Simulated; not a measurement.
# O6Cr2, PBE with spin-orbit coupling: a self-consistent calculation at fixed positions

Program: an electronic-structure code (development build), plane waves with its own PAW datasets. The cell is strained, with displaced atoms. It was generated, and needn't be a real material.

## Input

Lengths are in Å, energies in eV and positions fractional. Keys for the starting density, mixing and convergence are left out.

```yaml
crystal:
  lattice:
    - [2.42642157, 4.35012716, 0.0342974]
    - [2.42525557, -4.3494746, -0.04455534]
    - [0.01230139, -0.05292174, -5.85001782]
  atoms:
    - { symbol: O, position: [0.13866552, 0.45704699, 0.74870121] }
    - { symbol: O, position: [0.45816422, 0.14190743, 0.25083813] }
    - { symbol: Cr, position: [0.90088876, 0.09789537, 0.75085782] }
    - { symbol: Cr, position: [0.10221789, 0.90501144, 0.25299321] }
    - { symbol: O, position: [0.88057657, 0.88377569, 0.99740773] }
    - { symbol: O, position: [0.88370794, 0.88353946, 0.50073987] }
    - { symbol: O, position: [0.65724009, 0.20816198, 0.74947929] }
    - { symbol: O, position: [0.20617058, 0.65958513, 0.24789614] }
kpoints:
  mp_grid: { grid: [4, 4, 3], shift: [0.5, 0.0, 0.0] }
magnetization:
  noncollinear: true
  spin_orbit: true
scf:
  occupations: { method: fermi_dirac }
hamiltonian:
  pseudopotentials: { kind: paw_fr }
  xc: pbe
basis:
  ecutwfc: 420
```

## Result

- Free energy: -10155.7216 eV per cell, -1269.4652 eV per atom (its zero depends on the PAW datasets)
- Energy extrapolated to zero smearing: -10155.7207 eV per cell
- Valence electrons: 64
- k-points at the start of the run: 24
- Spin: spinor wavefunctions, with every site's spin moment under 0.01 μB

Electrons near each atom are the smooth valence density's integral over a sphere (radii in Å: O 0.95, Cr 1.40). The spheres may overlap, only waves up to 11 Å⁻¹ are summed, and the values aren't ionic charges.

| Atom | Electrons |
|---|---|
| O 1 | 5.71 |
| O 2 | 5.73 |
| Cr 3 | 16.67 |
| Cr 4 | 16.64 |
| O 5 | 5.70 |
| O 6 | 5.69 |
| O 7 | 5.67 |
| O 8 | 5.69 |

Long-wave Fourier components of the smooth valence density, as its integral over the cell times exp(-iG·r), in electrons:

| h k l | d, Å | Re | Im |
|---|---|---|---|
| 0 0 1 | 5.849 | -0.18 | 0.14 |
| 1 -1 0 | 4.349 | 3.43 | -0.07 |
| 1 0 0 | 4.238 | 22.1 | 0.91 |
| 0 1 0 | 4.237 | 22.4 | 0.75 |
| 1 -1 -1 | 3.521 | 24.7 | 0.26 |
| 1 -1 1 | 3.460 | -24.6 | 0.43 |
| 0 1 1 | 3.452 | 17.3 | -3.85 |
| 1 0 -1 | 3.440 | 17.8 | -3.76 |
| 1 0 1 | 3.423 | -18.0 | 4.10 |
| 0 1 -1 | 3.411 | -17.4 | 3.75 |
| 0 0 2 | 2.925 | -26.5 | 0.38 |
| 2 -1 0 | 2.489 | 5.93 | 13.8 |
| 1 -2 0 | 2.489 | 6.66 | -13.5 |
| 1 -1 -2 | 2.448 | 12.5 | -0.15 |

This state isn't known to be the ground state.
